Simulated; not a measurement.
# K2OsO2Cl4, PBE: a self-consistent calculation at fixed positions

Program: an electronic-structure code (development build), plane waves with its own PAW datasets. The cell is a slab in vacuum. It was generated, and needn't be a real material.

## Input

Lengths are in Å, energies in eV and positions fractional. Keys for the starting density, mixing and convergence are left out.

```yaml
crystal:
  lattice:
    - [6.57229, 0.0, 0.0]
    - [-2.894304, 5.890743, 0.0]
    - [0.0, 0.0, 16.369754]
  atoms:
    - { symbol: K, position: [0.151723, 0.842981, 0.082773] }
    - { symbol: K, position: [0.451568, 0.516896, 0.249183] }
    - { symbol: Os, position: [0.785705, 0.163692, 0.166111] }
    - { symbol: O, position: [0.92302, 0.062914, 0.233677] }
    - { symbol: O, position: [0.680298, 0.307813, 0.097336] }
    - { symbol: Cl, position: [0.937875, 0.510258, 0.248409] }
    - { symbol: Cl, position: [0.475078, 0.043239, 0.24919] }
    - { symbol: Cl, position: [0.652622, 0.862007, 0.086623] }
    - { symbol: Cl, position: [0.124113, 0.331503, 0.086666] }
kpoints:
  mp_grid: { grid: [3, 3, 1], shift: [0.5, 0.0, 0.0] }
magnetization:
  spin_polarized: false
scf:
  occupations: { method: fermi_dirac }
  lower_state_search: "off"
hamiltonian:
  pseudopotentials: { kind: paw }
  xc: pbe
basis:
  ecutwfc: 420
```

## Result

- Free energy: -19918.9611 eV per cell, -2213.2179 eV per atom (its zero depends on the PAW datasets)
- Energy extrapolated to zero smearing: -19918.9605 eV per cell
- Valence electrons: 74
- k-points at the start of the run: 5
- Spin: not polarised

Electrons near each atom are the smooth valence density's integral over a sphere (radii in Å: K 1.40, Os 1.40, O 0.95, Cl 1.28). The spheres may overlap, only waves up to 11 Å⁻¹ are summed, and the values aren't ionic charges.

| Atom | Electrons |
|---|---|
| K 1 | 7.79 |
| K 2 | 7.79 |
| Os 3 | 15.92 |
| O 4 | 5.67 |
| O 5 | 5.61 |
| Cl 6 | 6.24 |
| Cl 7 | 6.31 |
| Cl 8 | 6.37 |
| Cl 9 | 6.26 |

Long-wave Fourier components of the smooth valence density, as its integral over the cell times exp(-iG·r), in electrons:

| h k l | d, Å | Re | Im |
|---|---|---|---|
| 0 0 1 | 16.370 | 32.8 | -56.7 |
| 0 0 2 | 8.185 | -21.8 | -37.9 |
| 1 0 0 | 5.899 | 3.33 | 14.6 |
| 0 1 0 | 5.891 | 7.46 | -13.9 |
| 1 -1 0 | 5.575 | -13.3 | 11.7 |
| 1 0 1 | 5.549 | 17.3 | 4.89 |
| 1 0 -1 | 5.549 | -8.76 | 7.67 |
| 0 1 1 | 5.543 | -6.17 | -10.3 |
| 0 1 -1 | 5.543 | 18.9 | -0.68 |
| 0 0 3 | 5.457 | -17.1 | -0.19 |
| 1 -1 1 | 5.277 | 2.82 | 15.6 |
| 1 -1 -1 | 5.277 | -17.0 | -4.91 |
| 1 0 2 | 4.785 | 13.5 | -13.5 |
| 1 0 -2 | 4.785 | -8.83 | -3.16 |

This state isn't known to be the ground state.
